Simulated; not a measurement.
# N8Zn4Ge4, a composed functional: a self-consistent calculation at fixed positions

Program: an electronic-structure code (development build), plane waves with its own PAW datasets. The cell is a slab in vacuum. It was generated, and needn't be a real material.

## Input

Lengths are in Å, energies in eV and positions fractional. Keys for the starting density, mixing and convergence are left out.

```yaml
crystal:
  lattice:
    - [5.195469, 0.0, 0.0]
    - [-0.010483, 5.391726, 0.0]
    - [0.0, 0.0, 22.02596802]
  atoms:
    - { symbol: "N", position: [0.391304, 0.072981, 0.39113446] }
    - { symbol: "N", position: [0.864503, 0.923058, 0.60762719] }
    - { symbol: "N", position: [0.895782, 0.430318, 0.52013498] }
    - { symbol: "N", position: [0.399807, 0.548358, 0.45272604] }
    - { symbol: Zn, position: [0.995837, 0.082867, 0.53191763] }
    - { symbol: Zn, position: [0.478708, 0.957492, 0.46543484] }
    - { symbol: Zn, position: [0.492849, 0.369294, 0.38590812] }
    - { symbol: Zn, position: [0.97925, 0.58945, 0.61409188] }
    - { symbol: Ge, position: [0.016052, 0.067378, 0.38994193] }
    - { symbol: Ge, position: [0.517818, 0.906873, 0.60265677] }
    - { symbol: Ge, position: [0.474392, 0.417452, 0.52658657] }
    - { symbol: Ge, position: [0.03903, 0.543147, 0.45759828] }
    - { symbol: "N", position: [0.355016, 0.137182, 0.53711517] }
    - { symbol: "N", position: [0.930556, 0.897853, 0.45977324] }
    - { symbol: "N", position: [0.849904, 0.415378, 0.3906403] }
    - { symbol: "N", position: [0.384568, 0.595256, 0.60652171] }
kpoints:
  mp_grid: { grid: [4, 4, 1], shift: [0.5, 0.0, 0.0] }
magnetization:
  spin_polarized: false
scf:
  occupations: { method: fermi_dirac, width: 0.0407 }
  lower_state_search: "off"
hamiltonian:
  pseudopotentials: { kind: paw }
  xc: { exchange: rpbe, correlation: none }
efield:
  axis: 3
  dipole_correction: true
basis:
  ecutwfc: 420
```

## Result

- Free energy: -33194.4824 eV per cell, -2074.6551 eV per atom (its zero depends on the PAW datasets)
- Energy extrapolated to zero smearing: -33194.4821 eV per cell
- Valence electrons: 144
- k-points at the start of the run: 8
- Spin: not polarised

Electrons near each atom are the smooth valence density's integral over a sphere (radii in Å: N 1.02, Zn 1.40, Ge 1.40). The spheres may overlap, only waves up to 11 Å⁻¹ are summed, and the values aren't ionic charges.

| Atom | Electrons |
|---|---|
| N 1 | 5.07 |
| N 2 | 4.89 |
| N 3 | 5.11 |
| N 4 | 5.14 |
| Zn 5 | 12.28 |
| Zn 6 | 11.89 |
| Zn 7 | 12.66 |
| Zn 8 | 11.32 |
| Ge 9 | 13.36 |
| Ge 10 | 13.62 |
| Ge 11 | 14.23 |
| Ge 12 | 14.38 |
| N 13 | 5.24 |
| N 14 | 4.99 |
| N 15 | 4.85 |
| N 16 | 4.83 |

Long-wave Fourier components of the smooth valence density, as its integral over the cell times exp(-iG·r), in electrons:

| h k l | d, Å | Re | Im |
|---|---|---|---|
| 0 0 1 | 22.026 | -125 | -3.09 |
| 0 0 2 | 11.013 | 76.3 | 4.83 |
| 0 0 3 | 7.342 | -21.1 | -4.72 |
| 0 0 4 | 5.506 | -18.1 | 3.33 |
| 0 1 0 | 5.392 | 0.82 | -6.47 |
| 0 1 1 | 5.237 | -16.0 | 5.66 |
| 0 1 -1 | 5.237 | 15.5 | 6.72 |
| 1 0 0 | 5.196 | -0.09 | -5.12 |
| 1 0 1 | 5.057 | -2.83 | 3.65 |
| 1 0 -1 | 5.057 | 3.39 | 7.00 |
| 0 1 2 | 4.843 | 20.2 | -5.54 |
| 0 1 -2 | 4.843 | -22.9 | -5.62 |
| 1 0 2 | 4.699 | 4.25 | -2.08 |
| 1 0 -2 | 4.699 | -5.58 | -9.27 |

This state isn't known to be the ground state.
